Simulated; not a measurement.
# Al3Y3Ge2Ni, PBE with spin-orbit coupling: a self-consistent calculation at fixed positions

Program: an electronic-structure code (development build), plane waves with its own PAW datasets. The cell matches entry 9017346 of the Crystallography Open Database, at 1.047 times its volume per atom.

## Input

Lengths are in Å, energies in eV and positions fractional. Keys for the starting density, mixing and convergence are left out.

```yaml
crystal:
  lattice:
    - [7.05434, 0.0, 0.0]
    - [0.0, 7.05434, 0.0]
    - [0.0, 0.0, 4.220055]
  atoms:
    - { symbol: Al, position: [0.2268, 0.0, 0.5] }
    - { symbol: Al, position: [0.7732, 0.7732, 0.5] }
    - { symbol: Al, position: [0.0, 0.2268, 0.5] }
    - { symbol: "Y", position: [0.5963, 0.0, 0.0] }
    - { symbol: "Y", position: [0.4037, 0.4037, 0.0] }
    - { symbol: "Y", position: [0.0, 0.5963, 0.0] }
    - { symbol: Ge, position: [0.33333, 0.66667, 0.5] }
    - { symbol: Ge, position: [0.66667, 0.33333, 0.5] }
    - { symbol: Ni, position: [0.0, 0.0, 0.0] }
kpoints:
  mp_grid: { grid: [3, 3, 4], shift: [0.0, 0.0, 0.5] }
magnetization:
  noncollinear: true
  spin_orbit: true
scf:
  occupations: { method: cold, width: 0.011 }
hamiltonian:
  pseudopotentials: { kind: paw_fr }
  xc: pbe
basis:
  ecutwfc: 420
```

## Result

- Free energy: -27591.4460 eV per cell, -3065.7162 eV per atom (its zero depends on the PAW datasets)
- Energy extrapolated to zero smearing: -27591.4461 eV per cell
- Valence electrons: 88
- k-points at the start of the run: 8
- Spin: spinor wavefunctions, with every site's spin moment under 0.01 μB

Electrons near each atom are the smooth valence density's integral over a sphere (radii in Å: Al 1.40, Y 1.40, Ge 1.40, Ni 1.38). The spheres may overlap, only waves up to 11 Å⁻¹ are summed, and the values aren't ionic charges.

| Atom | Electrons |
|---|---|
| Al 1 | 2.17 |
| Al 2 | 1.98 |
| Al 3 | 2.17 |
| Y 4 | 8.87 |
| Y 5 | 8.94 |
| Y 6 | 8.87 |
| Ge 7 | 12.95 |
| Ge 8 | 12.95 |
| Ni 9 | 17.45 |

Long-wave Fourier components of the smooth valence density, as the integral over the cell of the density times exp(-iG·r), in electrons:

| h k l | d, Å | Re | Im |
|---|---|---|---|
| 0 1 0 | 7.054 | 1.02 | 0.04 |
| 1 0 0 | 7.054 | 1.02 | 0.04 |
| 1 1 0 | 4.988 | 28.8 | 13.9 |
| 1 -1 0 | 4.988 | 1.24 | 0.00 |
| 0 0 1 | 4.220 | 10.3 | 0.00 |
| 0 1 1 | 3.622 | 20.1 | 0.08 |
| 0 1 -1 | 3.622 | 20.1 | 0.08 |
| 1 0 1 | 3.622 | 20.1 | 0.08 |
| 1 0 -1 | 3.622 | 20.1 | 0.08 |
| 0 2 0 | 3.527 | 13.7 | -0.02 |
| 2 0 0 | 3.527 | 13.7 | -0.02 |
| 1 1 1 | 3.222 | -12.8 | 12.8 |
| 1 1 -1 | 3.222 | -12.8 | 12.8 |
| 1 -1 1 | 3.222 | 19.7 | 0.00 |

This state isn't known to be the ground state.
